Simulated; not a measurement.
# Si8La4Li4, PBE: a self-consistent calculation at fixed positions

Program: an electronic-structure code (development build), plane waves with its own PAW datasets. The cell is disordered. It was generated, and needn't be a real material.

## Input

Lengths are in Å, energies in eV and positions fractional. Keys for the starting density, mixing and convergence are left out.

```yaml
crystal:
  lattice:
    - [6.186536, 0.588066, -0.296359]
    - [1.203021, 8.126212, 0.028683]
    - [-0.502514, 0.436921, 7.126004]
  atoms:
    - { symbol: Si, position: [0.72843, 0.618689, 0.247981] }
    - { symbol: Si, position: [0.084513, 0.245077, 0.029093] }
    - { symbol: Si, position: [0.350396, 0.593747, 0.222139] }
    - { symbol: Si, position: [0.248727, 0.341166, 0.306291] }
    - { symbol: Si, position: [0.412221, 0.440728, 0.69575] }
    - { symbol: Si, position: [0.186369, 0.900814, 0.255625] }
    - { symbol: Si, position: [0.227388, 0.93084, 0.579201] }
    - { symbol: Si, position: [0.019862, 0.734167, 0.445118] }
    - { symbol: La, position: [0.757308, 0.124978, 0.303751] }
    - { symbol: La, position: [0.950835, 0.401565, 0.607765] }
    - { symbol: La, position: [0.444432, 0.947394, 0.960593] }
    - { symbol: La, position: [0.990506, 0.72434, 0.910856] }
    - { symbol: Li, position: [0.510596, 0.675625, 0.521982] }
    - { symbol: Li, position: [0.605595, 0.43293, 0.015949] }
    - { symbol: Li, position: [0.431791, 0.156315, 0.594332] }
    - { symbol: Li, position: [0.76404, 0.160852, 0.851806] }
kpoints:
  mp_grid: { grid: [3, 3, 3], shift: [0.0, 0.0, 0.5] }
magnetization:
  spin_polarized: false
scf:
  occupations: { method: fermi_dirac }
  lower_state_search: "off"
hamiltonian:
  pseudopotentials: { kind: paw }
  xc: pbe
basis:
  ecutwfc: 420
```

## Result

- Free energy: -30904.8236 eV per cell, -1931.5515 eV per atom (its zero depends on the PAW datasets)
- Energy extrapolated to zero smearing: -30904.6379 eV per cell
- Valence electrons: 88
- k-points at the start of the run: 14
- Spin: not polarised

Electrons near each atom are the smooth valence density's integral over a sphere (radii in Å: Si 1.40, La 1.40, Li 1.40). The spheres may overlap, only waves up to 11 Å⁻¹ are summed, and the values aren't ionic charges.

| Atom | Electrons |
|---|---|
| Si 1 | 3.30 |
| Si 2 | 3.18 |
| Si 3 | 3.45 |
| Si 4 | 3.31 |
| Si 5 | 3.06 |
| Si 6 | 3.53 |
| Si 7 | 3.36 |
| Si 8 | 3.32 |
| La 9 | 8.25 |
| La 10 | 8.32 |
| La 11 | 8.32 |
| La 12 | 8.21 |
| Li 13 | 3.06 |
| Li 14 | 2.89 |
| Li 15 | 3.00 |
| Li 16 | 2.81 |

Long-wave Fourier components of the smooth valence density, as the integral over the cell of the density times exp(-iG·r), in electrons:

| h k l | d, Å | Re | Im |
|---|---|---|---|
| 0 1 0 | 7.949 | 0.82 | 0.38 |
| 0 0 1 | 7.088 | 1.28 | -1.87 |
| 1 0 0 | 5.991 | 4.43 | 0.00 |
| 0 1 1 | 5.523 | 5.88 | 2.73 |
| 1 1 0 | 5.479 | -0.27 | 0.02 |
| 0 1 -1 | 5.085 | 7.20 | 9.82 |
| 1 0 -1 | 4.896 | -6.18 | -2.79 |
| 1 1 -1 | 4.466 | -4.47 | 9.47 |
| 1 0 1 | 4.311 | -0.73 | 2.20 |
| 1 -1 0 | 4.301 | -11.9 | -2.78 |
| 1 1 1 | 4.214 | 0.16 | -5.17 |
| 0 2 0 | 3.975 | -0.97 | -0.33 |
| 1 -1 -1 | 3.923 | -6.35 | 0.28 |
| 1 2 0 | 3.768 | -0.11 | 0.59 |

This state isn't known to be the ground state.
